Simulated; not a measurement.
# C4H4, PBE: a self-consistent calculation at fixed positions

Program: an electronic-structure code (development build), plane waves with its own PAW datasets. The cell matches entry 2100843 of the Crystallography Open Database, at 1.016 times its volume per atom.

## Input

Lengths are in Å, energies in eV and positions fractional. Keys for the starting density, mixing and convergence are left out.

```yaml
crystal:
  lattice:
    - [-6.230044, 0.0, 0.0]
    - [0.0, -3.027069, 2.803419]
    - [0.0, 3.027069, 2.803419]
  atoms:
    - { symbol: C, position: [0.9379, 0.9244, 0.0756] }
    - { symbol: C, position: [0.0621, 0.0756, 0.9244] }
    - { symbol: C, position: [0.4379, 0.5756, 0.4244] }
    - { symbol: C, position: [0.5621, 0.4244, 0.5756] }
    - { symbol: H, position: [0.8291, 0.7865, 0.2135] }
    - { symbol: H, position: [0.1709, 0.2135, 0.7865] }
    - { symbol: H, position: [0.3291, 0.7135, 0.2865] }
    - { symbol: H, position: [0.6709, 0.2865, 0.7135] }
kpoints:
  mp_grid: { grid: [3, 5, 5], shift: [0.0, 0.0, 0.0] }
magnetization:
  spin_polarized: false
scf:
  occupations: { method: cold, width: 0.0505 }
  lower_state_search: "off"
hamiltonian:
  pseudopotentials: { kind: paw }
  xc: pbe
basis:
  ecutwfc: 420
```

## Result

- Free energy: -1062.9420 eV per cell, -132.8678 eV per atom (its zero depends on the PAW datasets)
- Energy extrapolated to zero smearing: -1062.9420 eV per cell
- Valence electrons: 20
- k-points at the start of the run: 18
- Spin: not polarised

Electrons near each atom are the smooth valence density's integral over a sphere (radii in Å: C 1.06, H 0.66). The spheres may overlap, only waves up to 11 Å⁻¹ are summed, and the values aren't ionic charges.

| Atom | Electrons |
|---|---|
| C 1 | 4.52 |
| C 2 | 4.52 |
| C 3 | 4.52 |
| C 4 | 4.52 |
| H 5 | 0.84 |
| H 6 | 0.84 |
| H 7 | 0.84 |
| H 8 | 0.84 |

Long-wave Fourier components of the smooth valence density, as the integral over the cell of the density times exp(-iG·r), in electrons:

| h k l | d, Å | Re | Im |
|---|---|---|---|
| 1 0 1 | 3.433 | 9.10 | 0.00 |
| 1 0 -1 | 3.433 | 9.10 | 0.00 |
| 1 1 0 | 3.433 | 9.10 | 0.00 |
| 1 -1 0 | 3.433 | 9.10 | 0.00 |
| 2 0 0 | 3.115 | 5.79 | 0.00 |
| 0 1 -1 | 3.027 | 3.59 | 0.00 |
| 0 1 1 | 2.803 | 10.8 | 0.00 |
| 1 1 -1 | 2.723 | -3.39 | 0.00 |
| 1 -1 1 | 2.723 | 3.39 | 0.00 |
| 2 0 1 | 2.483 | 3.97 | 0.00 |
| 2 0 -1 | 2.483 | -3.97 | 0.00 |
| 2 1 0 | 2.483 | -3.97 | 0.00 |
| 2 -1 0 | 2.483 | 3.97 | 0.00 |
| 2 1 -1 | 2.171 | 3.49 | 0.00 |

This state isn't known to be the ground state.
